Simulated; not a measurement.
# Sr2Cl4O7, r2SCAN: a self-consistent calculation at fixed positions

Program: an electronic-structure code (development build), plane waves with its own PAW datasets. The cell is a crystal's, with a point defect. It was generated, and needn't be a real material.

## Input

Lengths are in Å, energies in eV and positions fractional. Keys for the starting density, mixing and convergence are left out.

```yaml
crystal:
  lattice:
    - [5.853157, -0.006789, 0.08491]
    - [2.933817, -6.178054, -0.039513]
    - [-0.084893, -0.076861, -5.787357]
  atoms:
    - { symbol: Sr, position: [0.260139, 0.514042, 0.748601] }
    - { symbol: Sr, position: [0.759481, 0.503297, 0.223802] }
    - { symbol: Cl, position: [0.56042, 0.857873, 0.730997] }
    - { symbol: Cl, position: [0.921523, 0.167557, 0.730443] }
    - { symbol: Cl, position: [0.41225, 0.133598, 0.281802] }
    - { symbol: Cl, position: [0.057787, 0.866636, 0.242692] }
    - { symbol: O, position: [0.465571, 0.716985, 0.894822] }
    - { symbol: O, position: [0.707807, 0.284174, 0.598886] }
    - { symbol: O, position: [0.779855, 0.711329, 0.585549] }
    - { symbol: O, position: [0.515642, 0.299984, 0.144643] }
    - { symbol: O, position: [0.985363, 0.717179, 0.103057] }
    - { symbol: O, position: [0.321048, 0.693994, 0.39802] }
    - { symbol: O, position: [0.189509, 0.29945, 0.399936] }
kpoints:
  mp_grid: { grid: [4, 3, 3], shift: [0.5, 0.0, 0.0] }
magnetization:
  spin_polarized: false
scf:
  occupations: { method: fermi_dirac }
  lower_state_search: "off"
hamiltonian:
  pseudopotentials: { kind: paw }
  xc: r2scan
basis:
  ecutwfc: 500
```

## Result

- Free energy: -15415.8451 eV per cell, -1185.8342 eV per atom (its zero depends on the PAW datasets)
- Energy extrapolated to zero smearing: -15415.8450 eV per cell
- Valence electrons: 90
- k-points at the start of the run: 18
- Spin: not polarised

Electrons near each atom are the smooth valence density's integral over a sphere (radii in Å: Sr 1.40, Cl 1.28, O 0.95). The spheres may overlap, only waves up to 11 Å⁻¹ are summed, and the values aren't ionic charges.

| Atom | Electrons |
|---|---|
| Sr 1 | 8.06 |
| Sr 2 | 8.08 |
| Cl 3 | 7.37 |
| Cl 4 | 7.73 |
| Cl 5 | 7.27 |
| Cl 6 | 7.25 |
| O 7 | 5.79 |
| O 8 | 6.21 |
| O 9 | 5.86 |
| O 10 | 5.66 |
| O 11 | 5.92 |
| O 12 | 5.67 |
| O 13 | 5.92 |

Long-wave Fourier components of the smooth valence density, as its integral over the cell times exp(-iG·r), in electrons:

| h k l | d, Å | Re | Im |
|---|---|---|---|
| 0 1 0 | 6.173 | -11.8 | 5.75 |
| 0 0 1 | 5.784 | -7.13 | -4.55 |
| 1 1 0 | 5.293 | 3.25 | 2.72 |
| 1 0 0 | 5.282 | -5.86 | 0.41 |
| 0 1 1 | 4.278 | -3.38 | 7.02 |
| 0 1 -1 | 4.166 | 3.33 | 4.64 |
| 1 0 -1 | 3.976 | 3.56 | 3.33 |
| 1 1 -1 | 3.934 | -1.83 | 0.56 |
| 1 1 1 | 3.876 | 7.61 | 5.69 |
| 1 0 1 | 3.829 | -6.46 | -3.16 |
| 1 2 0 | 3.371 | 1.59 | -3.28 |
| 1 -1 0 | 3.361 | 0.26 | -1.97 |
| 0 2 0 | 3.087 | -20.6 | -2.23 |
| 1 -1 -1 | 2.956 | 24.3 | -3.03 |

This state isn't known to be the ground state.
